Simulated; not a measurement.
# Ge4Ag2Fe4, a composed functional: a self-consistent calculation at fixed positions

Program: an electronic-structure code (development build), plane waves with its own PAW datasets. The cell is a known structure type with other elements put in, at an estimated volume. It was generated, and needn't be a real material.

## Input

Lengths are in Å, energies in eV and positions fractional. Keys for the starting density, mixing and convergence are left out.

```yaml
crystal:
  lattice:
    - [5.1469, 0.0, 0.0]
    - [0.0, 4.1047, 0.0]
    - [0.0, 0.0, 7.006939]
  atoms:
    - { symbol: Ge, position: [0.25, 0.5, 0.803] }
    - { symbol: Ge, position: [0.75, 0.5, 0.197] }
    - { symbol: Ag, position: [0.0, 0.0, 0.0] }
    - { symbol: Ag, position: [0.5, 0.0, 0.0] }
    - { symbol: Fe, position: [0.25, 0.5, 0.154] }
    - { symbol: Fe, position: [0.75, 0.5, 0.846] }
    - { symbol: Fe, position: [0.0, 0.5, 0.5] }
    - { symbol: Fe, position: [0.5, 0.5, 0.5] }
    - { symbol: Ge, position: [0.25, 0.0, 0.374] }
    - { symbol: Ge, position: [0.75, 0.0, 0.626] }
kpoints:
  mp_grid: { grid: [2, 3, 2], shift: [0, 0, 0] }
magnetization:
  spin_polarized: false
scf:
  occupations: { method: fermi_dirac }
hamiltonian:
  pseudopotentials: { kind: paw }
  xc:
    exchange: pbe
    correlation: pbe
    exx: { coeff: 0.112, omega: 0.266 }
basis:
  ecutwfc: 420
```

## Result

The hybrid ran on the mesh above. Its free energy and density were then corrected to a 4×5×3 mesh, by adding the change that a PBE run showed between the two meshes.

- Free energy: -50280.4112 eV per cell, -5028.0411 eV per atom (its zero depends on the PAW datasets)
- Valence electrons: 158
- k-points at the start of the run: 8
- Spin: not polarised

Electrons near each atom are the smooth valence density's integral over a sphere (radii in Å: Ge 1.40, Ag 1.40, Fe 1.40). The spheres may overlap, only waves up to 11 Å⁻¹ are summed, and the values aren't ionic charges.

| Atom | Electrons |
|---|---|
| Ge 1 | 13.05 |
| Ge 2 | 13.05 |
| Ag 3 | 18.37 |
| Ag 4 | 18.37 |
| Fe 5 | 15.96 |
| Fe 6 | 15.96 |
| Fe 7 | 15.90 |
| Fe 8 | 15.90 |
| Ge 9 | 12.93 |
| Ge 10 | 12.93 |

Long-wave Fourier components of the smooth valence density, as its integral over the cell times exp(-iG·r), in electrons:

| h k l | d, Å | Re | Im |
|---|---|---|---|
| 0 0 1 | 7.007 | 12.3 | 0.00 |
| 1 0 1 | 4.148 | -16.7 | 0.00 |
| 1 0 -1 | 4.148 | 16.7 | 0.00 |
| 0 1 0 | 4.105 | -22.9 | 0.00 |
| 0 1 1 | 3.542 | 17.2 | 0.00 |
| 0 1 -1 | 3.542 | 17.2 | 0.00 |
| 0 0 2 | 3.503 | 27.2 | 0.00 |
| 1 1 1 | 2.918 | -12.8 | 0.00 |
| 1 1 -1 | 2.918 | 12.8 | 0.00 |
| 1 -1 1 | 2.918 | -12.8 | 0.00 |
| 1 -1 -1 | 2.918 | 12.8 | 0.00 |
| 1 0 2 | 2.896 | 9.40 | 0.00 |
| 1 0 -2 | 2.896 | -9.40 | 0.00 |
| 0 1 2 | 2.665 | 23.2 | 0.00 |

This state isn't known to be the ground state.
